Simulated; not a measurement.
# F6Rb2OCu, PBE: a self-consistent calculation at fixed positions

Program: an electronic-structure code (development build), plane waves with its own PAW datasets. The cell is a known structure type with other elements put in, at an estimated volume. It was generated, and needn't be a real material.

## Input

Lengths are in Å, energies in eV and positions fractional. Keys for the starting density, mixing and convergence are left out.

```yaml
crystal:
  lattice:
    - [0.0, 4.16064542, 4.16064542]
    - [4.16064542, 0.0, 4.16064542]
    - [4.16064542, 4.16064542, 0.0]
  symmetry: { detect: false, time_reversal: true }
  atoms:
    - { symbol: F, position: [0.78, 0.22, 0.22] }
    - { symbol: F, position: [0.22, 0.78, 0.22] }
    - { symbol: F, position: [0.22, 0.78, 0.78] }
    - { symbol: F, position: [0.78, 0.22, 0.78] }
    - { symbol: F, position: [0.22, 0.22, 0.78] }
    - { symbol: F, position: [0.78, 0.78, 0.22] }
    - { symbol: Rb, position: [0.25, 0.25, 0.25] }
    - { symbol: Rb, position: [0.75, 0.75, 0.75] }
    - { symbol: O, position: [0.5, 0.5, 0.5] }
    - { symbol: Cu, position: [0.0, 0.0, 0.0], spin: 1.0 }
kpoints:
  mp_grid: { grid: [4, 4, 4], shift: [0.0, 0.0, 0.0] }
magnetization:
  spin_polarized: true
  magnetic_field: -14.57
scf:
  occupations: { method: gaussian, width: 0.0225 }
  lower_state_search: standard
hamiltonian:
  pseudopotentials: { kind: paw }
  xc: pbe
basis:
  ecutwfc: 420
```

## Result

- Free energy: -18573.6830 eV per cell, -1857.3683 eV per atom (its zero depends on the PAW datasets)
- Energy extrapolated to zero smearing: -18573.6830 eV per cell
- Valence electrons: 85
- k-points at the start of the run: 36
- Spin: collinear
- Total spin moment of the cell: about -1.0 μB

Electrons near each atom are the smooth valence density's integral over a sphere (radii in Å: F 0.96, Rb 1.40, O 0.95, Cu 1.40). The spheres may overlap, only waves up to 11 Å⁻¹ are summed, and the values aren't ionic charges. The spin moments are the program's own, from other spheres that don't overlap.

| Atom | Electrons | Spin moment, μB |
|---|---|---|
| F 1 | 6.66 | 0.03 |
| F 2 | 6.66 | 0.03 |
| F 3 | 6.66 | 0.03 |
| F 4 | 6.66 | 0.03 |
| F 5 | 6.66 | 0.03 |
| F 6 | 6.66 | 0.03 |
| Rb 7 | 7.44 | 0.00 |
| Rb 8 | 7.44 | 0.00 |
| O 9 | 4.97 | -1.90 |
| Cu 10 | 20.40 | 0.77 |

Long-wave Fourier components of the smooth valence density, as its integral over the cell times exp(-iG·r), in electrons:

| h k l | d, Å | Re | Im |
|---|---|---|---|
| 0 0 1 | 4.804 | 18.6 | 0.00 |
| 0 1 0 | 4.804 | 18.6 | 0.00 |
| 1 0 0 | 4.804 | 18.6 | 0.00 |
| 1 1 1 | 4.804 | 18.6 | 0.00 |
| 0 1 1 | 4.161 | 22.5 | 0.00 |
| 1 0 1 | 4.161 | 22.5 | 0.00 |
| 1 1 0 | 4.161 | 22.5 | 0.00 |
| 1 2 1 | 2.942 | 17.0 | 0.00 |
| 2 1 1 | 2.942 | 17.0 | 0.00 |
| 0 1 -1 | 2.942 | 17.0 | 0.00 |
| 1 0 -1 | 2.942 | 17.0 | 0.00 |
| 1 1 2 | 2.942 | 17.0 | 0.00 |
| 1 -1 0 | 2.942 | 17.0 | 0.00 |
| 0 1 2 | 2.509 | 7.84 | 0.00 |

This state isn't known to be the ground state.
